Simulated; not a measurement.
# NdRh2Ge2, a composed functional +U: a self-consistent calculation at fixed positions

Program: an electronic-structure code (development build), plane waves with its own PAW datasets. The cell is strained, with displaced atoms. It was generated, and needn't be a real material.

## Input

Lengths are in Å, energies in eV and positions fractional. Keys for the starting density, mixing and convergence are left out.

```yaml
crystal:
  lattice:
    - [0.037055, 4.141128, 0.024335]
    - [4.269093, 0.037055, 0.050112]
    - [2.090551, 2.058729, -5.077022]
  atoms:
    - { symbol: Nd, position: [0.982151, 0.968747, 0.001692] }
    - { symbol: Rh, position: [0.758519, 0.239767, 0.492542] }
    - { symbol: Rh, position: [0.264859, 0.770765, 0.477779] }
    - { symbol: Ge, position: [0.363727, 0.381125, 0.233885] }
    - { symbol: Ge, position: [0.625362, 0.611404, 0.7547] }
kpoints:
  mp_grid: { grid: [5, 5, 4], shift: [0.0, 0.5, 0.5] }
magnetization:
  spin_polarized: false
scf:
  occupations: { method: fermi_dirac }
hamiltonian:
  pseudopotentials: { kind: paw }
  xc:
    exchange: { pbe: { weight: 1.0, kappa: 0.791, mu: 0.2621 } }
    correlation: pbe
  hubbard:
    projectors: all-electron-ortho-atomic
    sites: [{ species: Rh, l: d, u_eff: 2.02 }]
basis:
  ecutwfc: 420
```

## Result

- Free energy: -28870.7233 eV per cell, -5774.1447 eV per atom (its zero depends on the PAW datasets)
- Energy extrapolated to zero smearing: -28870.4174 eV per cell
- Valence electrons: 76
- k-points at the start of the run: 50
- Spin: not polarised

Electrons near each atom are the smooth valence density's integral over a sphere (radii in Å: Nd 1.40, Rh 1.40, Ge 1.40). The spheres may overlap, only waves up to 11 Å⁻¹ are summed, and the values aren't ionic charges.

| Atom | Electrons |
|---|---|
| Nd 1 | 11.53 |
| Rh 2 | 16.47 |
| Rh 3 | 16.46 |
| Ge 4 | 13.40 |
| Ge 5 | 13.29 |

Eigenvalues of the Hubbard occupation matrices (for one spin):

- Rh 2 4d: 0.76 0.84 0.85 0.86 0.89
- Rh 3 4d: 0.76 0.84 0.85 0.86 0.89

Long-wave Fourier components of the smooth valence density, as its integral over the cell times exp(-iG·r), in electrons:

| h k l | d, Å | Re | Im |
|---|---|---|---|
| 0 0 1 | 5.113 | -16.7 | -2.74 |
| 0 1 0 | 3.972 | -5.51 | 1.25 |
| 0 1 1 | 3.905 | -8.45 | 0.60 |
| 1 0 0 | 3.853 | -6.95 | 0.49 |
| 1 0 1 | 3.822 | -9.15 | -0.34 |
| 1 1 1 | 2.998 | 3.95 | 4.02 |
| 1 -1 0 | 2.946 | 4.22 | 0.53 |
| 0 1 -1 | 2.695 | 13.8 | 1.39 |
| 1 0 -1 | 2.647 | 19.0 | 0.45 |
| 0 1 2 | 2.633 | 17.1 | 2.08 |
| 1 0 2 | 2.617 | 16.9 | 1.73 |
| 1 1 0 | 2.615 | 24.2 | -0.36 |
| 1 -1 1 | 2.562 | 26.3 | 0.61 |
| 1 1 2 | 2.558 | 25.2 | 3.17 |

This state isn't known to be the ground state.
